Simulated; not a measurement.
# SrIrO3, a composed functional: a self-consistent calculation at fixed positions

Program: an electronic-structure code (development build), plane waves with its own PAW datasets. The cell is a known structure type with other elements put in, at an estimated volume. It was generated, and needn't be a real material.

## Input

Lengths are in Å, energies in eV and positions fractional. Keys for the starting density, mixing and convergence are left out.

```yaml
crystal:
  lattice:
    - [3.834932, 0.0, 0.0]
    - [0.0, 3.834932, 0.0]
    - [0.0, 0.0, 3.834932]
  atoms:
    - { symbol: Sr, position: [0.0, 0.0, 0.0] }
    - { symbol: Ir, position: [0.5, 0.5, 0.5] }
    - { symbol: O, position: [0.0, 0.5, 0.5] }
    - { symbol: O, position: [0.5, 0.0, 0.5] }
    - { symbol: O, position: [0.5, 0.5, 0.0] }
kpoints:
  mp_grid: { grid: [5, 5, 5], shift: [0.5, 0.5, 0.5] }
magnetization:
  spin_polarized: false
scf:
  occupations: { method: gaussian, width: 0.0275 }
  lower_state_search: "off"
hamiltonian:
  pseudopotentials: { kind: paw }
  xc: { exchange: r2scan, correlation: pbe }
basis:
  ecutwfc: 500
```

## Result

- Free energy: -17208.1281 eV per cell, -3441.6256 eV per atom (its zero depends on the PAW datasets)
- Energy extrapolated to zero smearing: -17208.1266 eV per cell
- Valence electrons: 45
- k-points at the start of the run: 10
- Spin: not polarised

Electrons near each atom are the smooth valence density's integral over a sphere (radii in Å: Sr 1.40, Ir 1.40, O 0.95). The spheres may overlap, only waves up to 11 Å⁻¹ are summed, and the values aren't ionic charges.

| Atom | Electrons |
|---|---|
| Sr 1 | 8.08 |
| Ir 2 | 17.11 |
| O 3 | 5.91 |
| O 4 | 5.91 |
| O 5 | 5.91 |

Long-wave Fourier components of the smooth valence density, as the integral over the cell of the density times exp(-iG·r), in electrons:

| h k l | d, Å | Re | Im |
|---|---|---|---|
| 0 0 1 | 3.835 | -11.0 | 0.00 |
| 0 1 0 | 3.835 | -11.0 | 0.00 |
| 1 0 0 | 3.835 | -11.0 | 0.00 |
| 0 1 1 | 2.712 | 8.64 | 0.00 |
| 0 1 -1 | 2.712 | 8.64 | 0.00 |
| 1 0 1 | 2.712 | 8.64 | 0.00 |
| 1 0 -1 | 2.712 | 8.64 | 0.00 |
| 1 1 0 | 2.712 | 8.64 | 0.00 |
| 1 -1 0 | 2.712 | 8.64 | 0.00 |
| 1 1 1 | 2.214 | 6.52 | 0.00 |
| 1 1 -1 | 2.214 | 6.52 | 0.00 |
| 1 -1 1 | 2.214 | 6.52 | 0.00 |
| 1 -1 -1 | 2.214 | 6.52 | 0.00 |
| 0 0 2 | 1.917 | 15.9 | 0.00 |

This state isn't known to be the ground state.
